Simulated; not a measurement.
# Pb2Cr4O8, a composed functional: a self-consistent calculation at fixed positions

Program: an electronic-structure code (development build), plane waves with its own PAW datasets. The cell is a slab in vacuum. It was generated, and needn't be a real material.

## Input

Lengths are in Å, energies in eV and positions fractional. Keys for the starting density, mixing and convergence are left out.

```yaml
crystal:
  lattice:
    - [6.063411, 0.0, 0.0]
    - [3.190745, 5.214835, 0.0]
    - [0.0, 0.0, 21.06797287]
  atoms:
    - { symbol: Pb, position: [0.166264, 0.155766, 0.49435972] }
    - { symbol: Pb, position: [0.503287, 0.489342, 0.55329809] }
    - { symbol: Cr, position: [0.646901, 0.666613, 0.40826101] }
    - { symbol: Cr, position: [0.167275, 0.673824, 0.403456] }
    - { symbol: Cr, position: [0.821972, 0.819199, 0.52202492] }
    - { symbol: Cr, position: [0.666013, 0.148085, 0.40868467] }
    - { symbol: O, position: [0.675895, 0.65378, 0.58230824] }
    - { symbol: O, position: [0.52029, 0.989671, 0.4619498] }
    - { symbol: O, position: [0.493673, 0.493598, 0.45830645] }
    - { symbol: O, position: [0.985251, 0.519241, 0.46868663] }
    - { symbol: O, position: [0.146271, 0.66491, 0.59183948] }
    - { symbol: O, position: [0.971084, 0.988212, 0.46780714] }
    - { symbol: O, position: [0.676147, 0.12541, 0.58547728] }
    - { symbol: O, position: [0.159057, 0.153592, 0.596544] }
kpoints:
  mp_grid: { grid: [4, 4, 1], shift: [0.0, 0.0, 0.0] }
magnetization:
  spin_polarized: false
scf:
  occupations: { method: fermi_dirac, width: 0.0139 }
  lower_state_search: "off"
hamiltonian:
  pseudopotentials: { kind: paw }
  xc: { exchange: { rpbe: 0.61, rpw86: 0.39 }, correlation: pbe }
efield:
  axis: 3
  dipole_correction: true
  amplitude: 0.158
basis:
  ecutwfc: 420
```

## Result

- Free energy: -41998.9687 eV per cell, -2999.9263 eV per atom (its zero depends on the PAW datasets)
- Energy extrapolated to zero smearing: -41998.9620 eV per cell
- Valence electrons: 132
- k-points at the start of the run: 10
- Spin: not polarised

Electrons near each atom are the smooth valence density's integral over a sphere (radii in Å: Pb 1.40, Cr 1.40, O 0.95). The spheres may overlap, only waves up to 11 Å⁻¹ are summed, and the values aren't ionic charges.

| Atom | Electrons |
|---|---|
| Pb 1 | 12.55 |
| Pb 2 | 12.69 |
| Cr 3 | 13.18 |
| Cr 4 | 13.05 |
| Cr 5 | 13.65 |
| Cr 6 | 13.35 |
| O 7 | 5.59 |
| O 8 | 5.80 |
| O 9 | 5.74 |
| O 10 | 5.75 |
| O 11 | 5.46 |
| O 12 | 5.74 |
| O 13 | 5.50 |
| O 14 | 5.29 |

Long-wave Fourier components of the smooth valence density, as its integral over the cell times exp(-iG·r), in electrons:

| h k l | d, Å | Re | Im |
|---|---|---|---|
| 0 0 1 | 21.068 | -118 | -9.56 |
| 0 0 2 | 10.534 | 82.9 | 15.2 |
| 0 0 3 | 7.023 | -38.0 | -15.1 |
| 1 1 0 | 5.311 | 3.95 | 12.7 |
| 0 0 4 | 5.267 | -1.71 | 10.4 |
| 0 1 0 | 5.215 | -2.87 | 14.5 |
| 1 0 0 | 5.172 | -6.04 | 13.7 |
| 1 1 1 | 5.150 | 1.84 | -12.3 |
| 1 1 -1 | 5.150 | -6.56 | -9.00 |
| 0 1 1 | 5.062 | 6.67 | -12.0 |
| 0 1 -1 | 5.062 | -3.14 | -12.5 |
| 1 0 1 | 5.023 | 8.14 | -9.95 |
| 1 0 -1 | 5.023 | 1.21 | -14.8 |
| 1 1 2 | 4.742 | -8.14 | 7.70 |

This state isn't known to be the ground state.
